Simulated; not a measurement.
# O6NiLa2Mo, r2SCAN: a self-consistent calculation at fixed positions

Program: an electronic-structure code (development build), plane waves with its own PAW datasets. The cell is a known structure type with other elements put in, at an estimated volume. It was generated, and needn't be a real material.

## Input

Lengths are in Å, energies in eV and positions fractional. Keys for the starting density, mixing and convergence are left out.

```yaml
crystal:
  lattice:
    - [0.0, 3.94110453, 3.94110453]
    - [3.94110453, 0.0, 3.94110453]
    - [3.94110453, 3.94110453, 0.0]
  atoms:
    - { symbol: O, position: [0.75, 0.25, 0.25] }
    - { symbol: O, position: [0.25, 0.75, 0.25] }
    - { symbol: O, position: [0.25, 0.75, 0.75] }
    - { symbol: O, position: [0.75, 0.25, 0.75] }
    - { symbol: O, position: [0.25, 0.25, 0.75] }
    - { symbol: O, position: [0.75, 0.75, 0.25] }
    - { symbol: Ni, position: [0.5, 0.5, 0.5] }
    - { symbol: La, position: [0.25, 0.25, 0.25] }
    - { symbol: La, position: [0.75, 0.75, 0.75] }
    - { symbol: Mo, position: [0.0, 0.0, 0.0] }
kpoints:
  mp_grid: { grid: [4, 4, 4], shift: [0.0, 0.0, 0.0] }
magnetization:
  spin_polarized: false
scf:
  occupations: { method: fermi_dirac }
  lower_state_search: "off"
hamiltonian:
  pseudopotentials: { kind: paw }
  xc: r2scan
basis:
  ecutwfc: 500
```

## Result

- Free energy: -26762.8735 eV per cell, -2676.2874 eV per atom (its zero depends on the PAW datasets)
- Energy extrapolated to zero smearing: -26762.6725 eV per cell
- Valence electrons: 90
- k-points at the start of the run: 8
- Spin: not polarised

Electrons near each atom are the smooth valence density's integral over a sphere (radii in Å: O 0.95, Ni 1.38, La 1.40, Mo 1.40). The spheres may overlap, only waves up to 11 Å⁻¹ are summed, and the values aren't ionic charges.

| Atom | Electrons |
|---|---|
| O 1 | 5.76 |
| O 2 | 5.76 |
| O 3 | 5.76 |
| O 4 | 5.76 |
| O 5 | 5.76 |
| O 6 | 5.76 |
| Ni 7 | 18.37 |
| La 8 | 8.06 |
| La 9 | 8.06 |
| Mo 10 | 13.57 |

Long-wave Fourier components of the smooth valence density, as its integral over the cell times exp(-iG·r), in electrons:

| h k l | d, Å | Re | Im |
|---|---|---|---|
| 0 1 0 | 4.551 | -5.29 | 0.00 |
| 1 0 0 | 4.551 | -5.29 | 0.00 |
| 1 1 1 | 4.551 | -5.29 | 0.00 |
| 0 0 1 | 4.551 | -5.29 | 0.00 |
| 0 1 1 | 3.941 | 23.3 | 0.00 |
| 1 0 1 | 3.941 | 23.3 | 0.00 |
| 1 1 0 | 3.941 | 23.3 | 0.00 |
| 1 1 2 | 2.787 | 18.5 | 0.00 |
| 1 2 1 | 2.787 | 18.5 | 0.00 |
| 1 -1 0 | 2.787 | 18.5 | 0.00 |
| 2 1 1 | 2.787 | 18.5 | 0.00 |
| 0 1 -1 | 2.787 | 18.5 | 0.00 |
| 1 0 -1 | 2.787 | 18.5 | 0.00 |
| 0 2 1 | 2.377 | -6.19 | 0.00 |

This state isn't known to be the ground state.
